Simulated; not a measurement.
# Tl2Ni4Se4, PBE: a self-consistent calculation at fixed positions

Program: an electronic-structure code (development build), plane waves with its own PAW datasets. The cell is a known structure type with other elements put in, then strained and with its atoms displaced. It was generated, and needn't be a real material.

## Input

Lengths are in Å, energies in eV and positions fractional. Keys for the starting density, mixing and convergence are left out.

```yaml
crystal:
  lattice:
    - [-0.005949, 6.96952, 0.048482]
    - [6.474133, -0.005431, -0.010565]
    - [3.242663, 3.44614, -5.063333]
  atoms:
    - { symbol: Tl, position: [0.352694, 0.099526, 0.780244] }
    - { symbol: Tl, position: [0.651419, 0.88159, 0.206756] }
    - { symbol: Ni, position: [0.495092, 0.510262, 0.005488] }
    - { symbol: Ni, position: [0.001273, 0.497134, 0.993729] }
    - { symbol: Se, position: [0.824204, 0.305744, 0.405188] }
    - { symbol: Se, position: [0.262335, 0.295725, 0.407313] }
    - { symbol: Se, position: [0.169829, 0.702334, 0.590756] }
    - { symbol: Se, position: [0.738669, 0.702511, 0.596109] }
    - { symbol: Ni, position: [0.985567, 0.992619, 0.511653] }
    - { symbol: Ni, position: [0.008018, 0.501145, 0.491324] }
kpoints:
  mp_grid: { grid: [3, 4, 4], shift: [0.0, 0.0, 0.5] }
magnetization:
  spin_polarized: false
scf:
  occupations: { method: fermi_dirac }
  lower_state_search: "off"
hamiltonian:
  pseudopotentials: { kind: paw }
  xc: pbe
basis:
  ecutwfc: 420
```

## Result

- Free energy: -68122.2200 eV per cell, -6812.2220 eV per atom (its zero depends on the PAW datasets)
- Energy extrapolated to zero smearing: -68122.0453 eV per cell
- Valence electrons: 162
- k-points at the start of the run: 24
- Spin: not polarised

Electrons near each atom are the smooth valence density's integral over a sphere (radii in Å: Tl 1.40, Ni 1.38, Se 1.40). The spheres may overlap, only waves up to 11 Å⁻¹ are summed, and the values aren't ionic charges.

| Atom | Electrons |
|---|---|
| Tl 1 | 11.24 |
| Tl 2 | 11.20 |
| Ni 3 | 17.92 |
| Ni 4 | 17.93 |
| Se 5 | 15.44 |
| Se 6 | 15.53 |
| Se 7 | 15.50 |
| Se 8 | 15.48 |
| Ni 9 | 17.98 |
| Ni 10 | 18.05 |

Long-wave Fourier components of the smooth valence density, as the integral over the cell of the density times exp(-iG·r), in electrons:

| h k l | d, Å | Re | Im |
|---|---|---|---|
| 1 0 0 | 5.786 | 31.6 | 0.43 |
| 1 0 1 | 5.710 | -30.5 | 0.88 |
| 0 1 1 | 5.469 | -31.7 | 3.69 |
| 0 1 0 | 5.452 | -33.6 | 2.78 |
| 0 0 1 | 5.082 | -40.9 | 0.52 |
| 1 -1 0 | 4.747 | 0.67 | 1.84 |
| 1 1 1 | 4.739 | 0.45 | -3.28 |
| 1 -1 -1 | 3.490 | -19.8 | 1.93 |
| 2 0 1 | 3.485 | 27.6 | 0.34 |
| 1 1 0 | 3.478 | -21.2 | 1.31 |
| 1 1 2 | 3.454 | 21.3 | -0.95 |
| 1 -1 1 | 3.449 | 20.7 | 2.28 |
| 0 2 1 | 3.237 | 60.1 | -0.56 |
| 1 0 -1 | 3.064 | -45.8 | -1.70 |

This state isn't known to be the ground state. Spin polarisation was switched off, and a magnetic state may lie much lower.
